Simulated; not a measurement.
# Tl2Ho4, a composed functional: a self-consistent calculation at fixed positions

Program: an electronic-structure code (development build), plane waves with its own PAW datasets. The cell is a known structure type with other elements put in, at an estimated volume. It was generated, and needn't be a real material.

## Input

Lengths are in Å, energies in eV and positions fractional. Keys for the starting density, mixing and convergence are left out.

```yaml
crystal:
  lattice:
    - [0.0, 4.104565, 4.104565]
    - [4.104565, 0.0, 4.104565]
    - [4.104565, 4.104565, 0.0]
  atoms:
    - { symbol: Tl, position: [0.0, 0.0, 0.0] }
    - { symbol: Tl, position: [0.25, 0.25, 0.25] }
    - { symbol: Ho, position: [0.625, 0.625, 0.625] }
    - { symbol: Ho, position: [0.125, 0.625, 0.625] }
    - { symbol: Ho, position: [0.625, 0.625, 0.125] }
    - { symbol: Ho, position: [0.625, 0.125, 0.625] }
kpoints:
  mp_grid: { grid: [4, 4, 4], shift: [0.0, 0.0, 0.0] }
magnetization:
  spin_polarized: false
scf:
  occupations: { method: fermi_dirac, width: 0.0668 }
  lower_state_search: "off"
hamiltonian:
  pseudopotentials: { kind: paw }
  xc:
    exchange: { pbe: { weight: 1.0, kappa: 1.284, mu: 0.1312 } }
    correlation: lyp
basis:
  ecutwfc: 420
```

## Result

- Free energy: -67351.2473 eV per cell, -11225.2079 eV per atom (its zero depends on the PAW datasets)
- Energy extrapolated to zero smearing: -67350.6914 eV per cell
- Valence electrons: 110
- k-points at the start of the run: 8
- Spin: not polarised

Electrons near each atom are the smooth valence density's integral over a sphere (radii in Å: Tl 1.40, Ho 1.40). The spheres may overlap, only waves up to 11 Å⁻¹ are summed, and the values aren't ionic charges.

| Atom | Electrons |
|---|---|
| Tl 1 | 11.41 |
| Tl 2 | 11.41 |
| Ho 3 | 19.37 |
| Ho 4 | 19.37 |
| Ho 5 | 19.37 |
| Ho 6 | 19.37 |

Long-wave Fourier components of the smooth valence density, as its integral over the cell times exp(-iG·r), in electrons:

| h k l | d, Å | Re | Im |
|---|---|---|---|
| 0 0 1 | 4.739 | -14.5 | 14.5 |
| 0 1 0 | 4.739 | -14.5 | 14.5 |
| 1 0 0 | 4.739 | -14.5 | 14.5 |
| 1 1 1 | 4.739 | -14.5 | -14.5 |
| 0 1 -1 | 2.902 | 13.5 | 0.00 |
| 1 0 -1 | 2.902 | 13.5 | 0.00 |
| 1 1 2 | 2.902 | 13.5 | 0.00 |
| 1 2 1 | 2.902 | 13.5 | 0.00 |
| 1 -1 0 | 2.902 | 13.5 | 0.00 |
| 2 1 1 | 2.902 | 13.5 | 0.00 |
| 0 1 2 | 2.475 | 21.8 | 21.8 |
| 0 2 1 | 2.475 | 21.8 | 21.8 |
| 1 0 2 | 2.475 | 21.8 | 21.8 |
| 1 1 -1 | 2.475 | 21.8 | -21.8 |

This state isn't known to be the ground state.
